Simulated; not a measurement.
# Se2Tm, PBE: a self-consistent calculation at fixed positions

Program: an electronic-structure code (development build), plane waves with its own PAW datasets. The cell is a known structure type with other elements put in, then strained and with its atoms displaced. It was generated, and needn't be a real material.

## Input

Lengths are in Å, energies in eV and positions fractional. Keys for the starting density, mixing and convergence are left out.

```yaml
crystal:
  lattice:
    - [2.13243, 3.738031, 0.050071]
    - [-1.984151, 3.652422, 0.015284]
    - [0.04002, 0.043409, 4.762861]
  atoms:
    - { symbol: Se, position: [0.281721, 0.432943, 0.513289] }
    - { symbol: Se, position: [0.726325, 0.614226, 0.458396] }
    - { symbol: Tm, position: [0.05605, 0.930302, 0.976901] }
kpoints:
  mp_grid: { grid: [5, 5, 4], shift: [0.0, 0.0, 0.0] }
magnetization:
  spin_polarized: false
scf:
  occupations: { method: fermi_dirac }
  lower_state_search: "off"
hamiltonian:
  pseudopotentials: { kind: paw }
  xc: pbe
basis:
  ecutwfc: 420
```

## Result

- Free energy: -23849.7400 eV per cell, -7949.9133 eV per atom (its zero depends on the PAW datasets)
- Energy extrapolated to zero smearing: -23849.5599 eV per cell
- Valence electrons: 55
- k-points at the start of the run: 51
- Spin: not polarised

Electrons near each atom are the smooth valence density's integral over a sphere (radii in Å: Se 1.40, Tm 1.40). The spheres may overlap, only waves up to 11 Å⁻¹ are summed, and the values aren't ionic charges.

| Atom | Electrons |
|---|---|
| Se 1 | 15.51 |
| Se 2 | 15.43 |
| Tm 3 | 20.82 |

Long-wave Fourier components of the smooth valence density, as its integral over the cell times exp(-iG·r), in electrons:

| h k l | d, Å | Re | Im |
|---|---|---|---|
| 0 0 1 | 4.762 | -7.51 | 0.42 |
| 1 1 0 | 3.692 | 8.22 | 3.16 |
| 1 0 0 | 3.657 | 12.1 | -5.93 |
| 0 1 0 | 3.533 | -4.42 | 10.3 |
| 1 1 1 | 2.943 | 19.9 | 3.19 |
| 1 0 1 | 2.934 | 22.6 | -2.74 |
| 1 1 -1 | 2.894 | 26.5 | -3.89 |
| 1 0 -1 | 2.869 | 13.5 | -7.35 |
| 0 1 -1 | 2.845 | 29.8 | 0.81 |
| 0 1 1 | 2.830 | 32.0 | 7.28 |
| 0 0 2 | 2.381 | 29.9 | 6.92 |
| 2 1 0 | 2.151 | 28.5 | -6.60 |
| 1 2 0 | 2.075 | 23.1 | 1.89 |
| 1 -1 0 | 2.057 | 19.2 | -7.24 |

This state isn't known to be the ground state.
